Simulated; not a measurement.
# Ga3Ni5, PBE with spin-orbit coupling: a self-consistent calculation at fixed positions

Program: an electronic-structure code (development build), plane waves with its own PAW datasets. The cell matches entry 1523251 of the Crystallography Open Database, at 1.008 times its volume per atom.

## Input

Lengths are in Å, energies in eV and positions fractional. Keys for the starting density, mixing and convergence are left out.

```yaml
crystal:
  lattice:
    - [3.774502, 3.36848, 0.0]
    - [3.774502, -3.36848, 0.0]
    - [0.0, 0.0, -3.779515]
  atoms:
    - { symbol: Ga, position: [0.264, 0.264, 0.5] }
    - { symbol: Ga, position: [0.736, 0.736, 0.5] }
    - { symbol: Ga, position: [0.0, 0.0, 0.0] }
    - { symbol: Ni, position: [0.242, 0.758, 0.5], spin: 2, spin_axis: [0.0, 0.0, -1.0] }
    - { symbol: Ni, position: [0.758, 0.242, 0.5], spin: 2, spin_axis: [0.0, 0.0, -1.0] }
    - { symbol: Ni, position: [0.5, 0.5, 0.0], spin: 2, spin_axis: [0.0, 0.0, -1.0] }
    - { symbol: Ni, position: [0.5, 0.0, 0.0], spin: 2, spin_axis: [0.0, 0.0, -1.0] }
    - { symbol: Ni, position: [0.0, 0.5, 0.0], spin: 2, spin_axis: [0.0, 0.0, -1.0] }
kpoints:
  mp_grid: { grid: [4, 4, 5], shift: [0.0, 0.0, 0.5] }
magnetization:
  noncollinear: true
  spin_orbit: true
scf:
  occupations: { method: fermi_dirac }
hamiltonian:
  pseudopotentials: { kind: paw_fr }
  xc: pbe
basis:
  ecutwfc: 420
```

## Result

- Free energy: -40552.3473 eV per cell, -5069.0434 eV per atom (its zero depends on the PAW datasets)
- Energy extrapolated to zero smearing: -40552.2810 eV per cell
- Valence electrons: 129
- k-points at the start of the run: 21
- Spin: spinor wavefunctions, with every site's spin moment under 0.01 μB

Electrons near each atom are the smooth valence density's integral over a sphere (radii in Å: Ga 1.40, Ni 1.38). The spheres may overlap, only waves up to 11 Å⁻¹ are summed, and the values aren't ionic charges.

| Atom | Electrons |
|---|---|
| Ga 1 | 12.42 |
| Ga 2 | 12.42 |
| Ga 3 | 12.44 |
| Ni 4 | 17.88 |
| Ni 5 | 17.88 |
| Ni 6 | 17.85 |
| Ni 7 | 17.89 |
| Ni 8 | 17.89 |

Long-wave Fourier components of the smooth valence density, as its integral over the cell times exp(-iG·r), in electrons:

| h k l | d, Å | Re | Im |
|---|---|---|---|
| 0 1 0 | 5.026 | -5.34 | 0.00 |
| 1 0 0 | 5.026 | -5.34 | 0.00 |
| 0 0 1 | 3.780 | 4.86 | 0.00 |
| 1 1 0 | 3.775 | 5.17 | 0.00 |
| 1 -1 0 | 3.369 | -14.0 | 0.00 |
| 0 1 1 | 3.021 | -4.34 | 0.00 |
| 0 1 -1 | 3.021 | -4.34 | 0.00 |
| 1 0 1 | 3.021 | -4.34 | 0.00 |
| 1 0 -1 | 3.021 | -4.34 | 0.00 |
| 1 1 1 | 2.671 | -13.3 | 0.00 |
| 1 1 -1 | 2.671 | -13.3 | 0.00 |
| 1 -1 1 | 2.515 | 4.06 | 0.00 |
| 1 -1 -1 | 2.515 | 4.06 | 0.00 |
| 0 2 0 | 2.513 | 4.56 | 0.00 |

This state isn't known to be the ground state.
